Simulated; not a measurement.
# Ge4Th2Ru4, r2SCAN: a self-consistent calculation at fixed positions

Program: an electronic-structure code (development build), plane waves with its own PAW datasets. The cell is strained, with displaced atoms. It was generated, and needn't be a real material.

## Input

Lengths are in Å, energies in eV and positions fractional. Keys for the starting density, mixing and convergence are left out.

```yaml
crystal:
  lattice:
    - [-2.188312, 6.34996, 5.121806]
    - [4.228844, -0.02403, -0.032462]
    - [2.140251, 2.082674, -5.098698]
  atoms:
    - { symbol: Ge, position: [0.178917, 0.383956, 0.428503] }
    - { symbol: Ge, position: [0.686099, 0.377495, 0.945555] }
    - { symbol: Ge, position: [0.315766, 0.617626, 0.066605] }
    - { symbol: Ge, position: [0.797811, 0.628327, 0.557047] }
    - { symbol: Th, position: [0.986214, 3.9e-05, 0.993149] }
    - { symbol: Th, position: [0.502953, 0.008669, 0.502032] }
    - { symbol: Ru, position: [0.371287, 0.267336, 0.863727] }
    - { symbol: Ru, position: [0.883125, 0.252347, 0.387656] }
    - { symbol: Ru, position: [0.123095, 0.757215, 0.621434] }
    - { symbol: Ru, position: [0.613171, 0.735641, 0.139465] }
kpoints:
  mp_grid: { grid: [3, 5, 4], shift: [0.0, 0.5, 0.5] }
magnetization:
  spin_polarized: false
scf:
  occupations: { method: cold, width: 0.0455 }
  lower_state_search: "off"
hamiltonian:
  pseudopotentials: { kind: paw }
  xc: r2scan
basis:
  ecutwfc: 500
```

## Result

- Free energy: -67270.3596 eV per cell, -6727.0360 eV per atom (its zero depends on the PAW datasets)
- Energy extrapolated to zero smearing: -67270.3599 eV per cell
- Valence electrons: 144
- k-points at the start of the run: 30
- Spin: not polarised

Electrons near each atom are the smooth valence density's integral over a sphere (radii in Å: Ge 1.40, Th 1.40, Ru 1.40). The spheres may overlap, only waves up to 11 Å⁻¹ are summed, and the values aren't ionic charges.

| Atom | Electrons |
|---|---|
| Ge 1 | 13.60 |
| Ge 2 | 13.48 |
| Ge 3 | 13.55 |
| Ge 4 | 13.56 |
| Th 5 | 8.49 |
| Th 6 | 8.51 |
| Ru 7 | 15.36 |
| Ru 8 | 15.42 |
| Ru 9 | 15.35 |
| Ru 10 | 15.46 |

Long-wave Fourier components of the smooth valence density, as the integral over the cell of the density times exp(-iG·r), in electrons:

| h k l | d, Å | Re | Im |
|---|---|---|---|
| 1 0 0 | 7.804 | -0.74 | 0.34 |
| 0 0 1 | 5.272 | -2.36 | -1.03 |
| 1 0 -1 | 5.088 | -37.6 | -1.51 |
| 1 -1 -1 | 3.926 | -18.8 | -0.76 |
| 2 0 0 | 3.902 | -16.8 | -1.33 |
| 1 0 1 | 3.888 | -20.0 | -0.41 |
| 0 1 0 | 3.884 | -22.2 | 0.06 |
| 1 -1 0 | 3.722 | 2.80 | 2.24 |
| 0 1 1 | 3.707 | -0.42 | 1.51 |
| 2 0 -1 | 3.673 | 2.29 | 4.54 |
| 2 -1 -1 | 3.336 | 1.10 | -3.33 |
| 1 1 0 | 3.275 | 1.91 | -0.96 |
| 2 -1 0 | 3.003 | 7.17 | 1.87 |
| 1 1 1 | 2.969 | 7.40 | 2.10 |

This state isn't known to be the ground state.
